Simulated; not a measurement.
# Pd2GdC3, PBE +U: a self-consistent calculation at fixed positions

Program: an electronic-structure code (development build), plane waves with its own PAW datasets. The cell is a known structure type with other elements put in, then strained and with its atoms displaced. It was generated, and needn't be a real material.

## Input

Lengths are in Å, energies in eV and positions fractional. Keys for the starting density, mixing and convergence are left out.

```yaml
crystal:
  lattice:
    - [5.15393, -0.00072, 0.044543]
    - [-2.577588, 4.389523, -0.035132]
    - [0.03418, -0.011396, 3.884738]
  atoms:
    - { symbol: Pd, position: [0.316408, 0.651939, 0.010034] }
    - { symbol: Pd, position: [0.676117, 0.354161, 0.985967] }
    - { symbol: Gd, position: [0.974201, 0.985854, 0.983123] }
    - { symbol: C, position: [0.476481, 0.984715, 0.49858] }
    - { symbol: C, position: [0.491527, 0.470756, 0.501932] }
    - { symbol: C, position: [0.000407, 0.496705, 0.472514] }
kpoints:
  mp_grid: { grid: [4, 4, 5], shift: [0.0, 0.5, 0.5] }
magnetization:
  spin_polarized: true
scf:
  occupations: { method: fermi_dirac, width: 0.0139 }
hamiltonian:
  pseudopotentials: { kind: paw }
  xc: pbe
  hubbard:
    projectors: all-electron-ortho-atomic
    sites: [{ species: Gd, l: f, u_eff: 6.83 }]
basis:
  ecutwfc: 420
```

## Result

- Free energy: -24021.5423 eV per cell, -4003.5904 eV per atom (its zero depends on the PAW datasets)
- Energy extrapolated to zero smearing: -24021.5416 eV per cell
- Valence electrons: 66
- k-points at the start of the run: 40
- Spin: collinear
- Total spin moment of the cell: about 7.1 μB

Electrons near each atom are the smooth valence density's integral over a sphere (radii in Å: Pd 1.40, Gd 1.40, C 1.06). The spheres may overlap, only waves up to 11 Å⁻¹ are summed, and the values aren't ionic charges. The spin moments are the program's own, from other spheres that don't overlap.

| Atom | Electrons | Spin moment, μB |
|---|---|---|
| Pd 1 | 17.34 | -0.02 |
| Pd 2 | 17.35 | -0.02 |
| Gd 3 | 15.61 | 7.03 |
| C 4 | 3.20 | -0.03 |
| C 5 | 3.22 | -0.02 |
| C 6 | 3.24 | -0.02 |

Eigenvalues of the Hubbard occupation matrices (spin up; spin down):

- Gd 3 4f: 1.00 1.00 1.00 1.00 1.00 1.00 1.00; 0.00 0.00 0.00 0.00 0.00 0.01 0.01

Long-wave Fourier components of the smooth valence density, as its integral over the cell times exp(-iG·r), in electrons:

| h k l | d, Å | Re | Im |
|---|---|---|---|
| 1 -1 0 | 4.444 | -3.54 | -0.09 |
| 1 0 0 | 4.444 | -2.22 | 1.26 |
| 0 1 0 | 4.389 | -6.95 | 1.19 |
| 0 0 1 | 3.884 | 31.3 | 1.19 |
| 1 -1 1 | 2.951 | 2.91 | 2.05 |
| 1 0 1 | 2.942 | 0.71 | 2.38 |
| 0 1 -1 | 2.917 | -2.67 | 0.23 |
| 1 0 -1 | 2.907 | 4.12 | 1.29 |
| 0 1 1 | 2.900 | -0.11 | 2.60 |
| 1 -1 -1 | 2.899 | -0.07 | -0.79 |
| 2 -1 0 | 2.577 | 26.9 | 3.92 |
| 1 -2 0 | 2.545 | 26.7 | 1.65 |
| 1 1 0 | 2.544 | 26.2 | 2.17 |
| 2 -2 0 | 2.222 | 2.07 | -0.02 |

This state isn't known to be the ground state.
